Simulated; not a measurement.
# Cr8O8Se16Ir8, a composed functional: a self-consistent calculation at fixed positions

Program: an electronic-structure code (development build), plane waves with its own PAW datasets. The cell is a slab in vacuum. It was generated, and needn't be a real material.

## Input

Lengths are in Å, energies in eV and positions fractional. Keys for the starting density, mixing and convergence are left out.

```yaml
crystal:
  lattice:
    - [3.630627, 0.0, 0.0]
    - [1.816206, 9.655631, 0.0]
    - [0.0, 0.0, 30.555971]
  atoms:
    - { symbol: Cr, position: [0.551608, 0.57427, 0.030635] }
    - { symbol: Cr, position: [0.910043, 0.9184, 0.180758] }
    - { symbol: Cr, position: [0.237106, 0.259667, 0.33184] }
    - { symbol: Cr, position: [0.550377, 0.604015, 0.479822] }
    - { symbol: Cr, position: [0.246172, 0.246331, 0.10513] }
    - { symbol: Cr, position: [0.581603, 0.586557, 0.258099] }
    - { symbol: Cr, position: [0.88538, 0.934806, 0.406912] }
    - { symbol: Cr, position: [0.213748, 0.277931, 0.556646] }
    - { symbol: O, position: [0.867178, 0.978082, 0.017279] }
    - { symbol: O, position: [0.200046, 0.318955, 0.164653] }
    - { symbol: O, position: [0.526109, 0.668342, 0.315126] }
    - { symbol: O, position: [0.837287, 0.007013, 0.464548] }
    - { symbol: O, position: [0.273852, 0.173719, 0.047892] }
    - { symbol: O, position: [0.598253, 0.512818, 0.197475] }
    - { symbol: O, position: [0.943833, 0.860746, 0.346863] }
    - { symbol: O, position: [0.236856, 0.200624, 0.494267] }
    - { symbol: Se, position: [0.817825, 0.084418, 0.123521] }
    - { symbol: Se, position: [0.140502, 0.429778, 0.271991] }
    - { symbol: Se, position: [0.46457, 0.770984, 0.421383] }
    - { symbol: Se, position: [0.795457, 0.113629, 0.571383] }
    - { symbol: Se, position: [0.669515, 0.404223, 0.088858] }
    - { symbol: Se, position: [0.988241, 0.748472, 0.241158] }
    - { symbol: Se, position: [0.306645, 0.094401, 0.388676] }
    - { symbol: Se, position: [0.640325, 0.446552, 0.537818] }
    - { symbol: Ir, position: [0.394015, 0.92652, 0.057573] }
    - { symbol: Ir, position: [0.712059, 0.266298, 0.209842] }
    - { symbol: Ir, position: [0.046562, 0.619122, 0.356517] }
    - { symbol: Ir, position: [0.388357, 0.955865, 0.505133] }
    - { symbol: Ir, position: [0.735084, 0.221408, 0.004099] }
    - { symbol: Ir, position: [0.08675, 0.559542, 0.153942] }
    - { symbol: Ir, position: [0.406915, 0.902746, 0.306095] }
    - { symbol: Ir, position: [0.743262, 0.254511, 0.452702] }
    - { symbol: Se, position: [0.033208, 0.686063, 0.063904] }
    - { symbol: Se, position: [0.353311, 0.02277, 0.216854] }
    - { symbol: Se, position: [0.646145, 0.384544, 0.367579] }
    - { symbol: Se, position: [0.004178, 0.719573, 0.516019] }
    - { symbol: Se, position: [0.447046, 0.806212, 0.143865] }
    - { symbol: Se, position: [0.767056, 0.144705, 0.291203] }
    - { symbol: Se, position: [0.121972, 0.487536, 0.443701] }
    - { symbol: Se, position: [0.433184, 0.831092, 0.592807] }
kpoints:
  mp_grid: { grid: [5, 2, 1], shift: [0.0, 0.5, 0.0] }
magnetization:
  spin_polarized: false
scf:
  occupations: { method: fermi_dirac }
  lower_state_search: "off"
hamiltonian:
  pseudopotentials: { kind: paw }
  xc:
    exchange: { pbe: { weight: 1.0, kappa: 0.955, mu: 0.2075 } }
    correlation: pbesol
basis:
  ecutwfc: 420
```

## Result

- Free energy: -214567.9264 eV per cell, -5364.1982 eV per atom (its zero depends on the PAW datasets)
- Energy extrapolated to zero smearing: -214566.8636 eV per cell
- Valence electrons: 552
- k-points at the start of the run: 5
- Spin: not polarised

Electrons near each atom are the smooth valence density's integral over a sphere (radii in Å: Cr 1.40, O 0.95, Se 1.40, Ir 1.40). The spheres may overlap, only waves up to 11 Å⁻¹ are summed, and the values aren't ionic charges.

| Atom | Electrons |
|---|---|
| Cr 1 | 13.28 |
| Cr 2 | 13.88 |
| Cr 3 | 13.71 |
| Cr 4 | 13.86 |
| Cr 5 | 13.99 |
| Cr 6 | 13.94 |
| Cr 7 | 13.94 |
| Cr 8 | 13.35 |
| O 9 | 5.39 |
| O 10 | 5.52 |
| O 11 | 5.57 |
| O 12 | 5.57 |
| O 13 | 5.53 |
| O 14 | 5.51 |
| O 15 | 5.55 |
| O 16 | 5.49 |
| Se 17 | 15.12 |
| Se 18 | 15.15 |
| Se 19 | 15.13 |
| Se 20 | 14.91 |
| Se 21 | 15.10 |
| Se 22 | 15.10 |
| Se 23 | 15.14 |
| Se 24 | 15.09 |
| Ir 25 | 15.44 |
| Ir 26 | 15.47 |
| Ir 27 | 15.52 |
| Ir 28 | 15.47 |
| Ir 29 | 15.37 |
| Ir 30 | 15.46 |
| Ir 31 | 15.53 |
| Ir 32 | 15.50 |
| Se 33 | 15.11 |
| Se 34 | 15.10 |
| Se 35 | 15.04 |
| Se 36 | 14.99 |
| Se 37 | 15.06 |
| Se 38 | 15.03 |
| Se 39 | 15.06 |
| Se 40 | 14.61 |

Long-wave Fourier components of the smooth valence density, as its integral over the cell times exp(-iG·r), in electrons:

| h k l | d, Å | Re | Im |
|---|---|---|---|
| 0 0 1 | 30.556 | -82.9 | -265 |
| 0 0 2 | 15.278 | 69.1 | -44.6 |
| 0 0 3 | 10.185 | -40.6 | -34.6 |
| 0 1 0 | 9.656 | 13.1 | -7.46 |
| 0 1 1 | 9.207 | 0.11 | -4.06 |
| 0 1 -1 | 9.207 | -2.41 | -11.5 |
| 0 1 2 | 8.162 | 1.84 | -20.7 |
| 0 1 -2 | 8.162 | 4.96 | 3.41 |
| 0 0 4 | 7.639 | 24.0 | -58.0 |
| 0 1 3 | 7.007 | 7.85 | -2.08 |
| 0 1 -3 | 7.007 | -0.45 | -13.3 |
| 0 0 5 | 6.111 | -0.12 | -3.96 |
| 0 1 4 | 5.991 | -29.1 | 5.16 |
| 0 1 -4 | 5.991 | -5.19 | -1.41 |

This state isn't known to be the ground state.
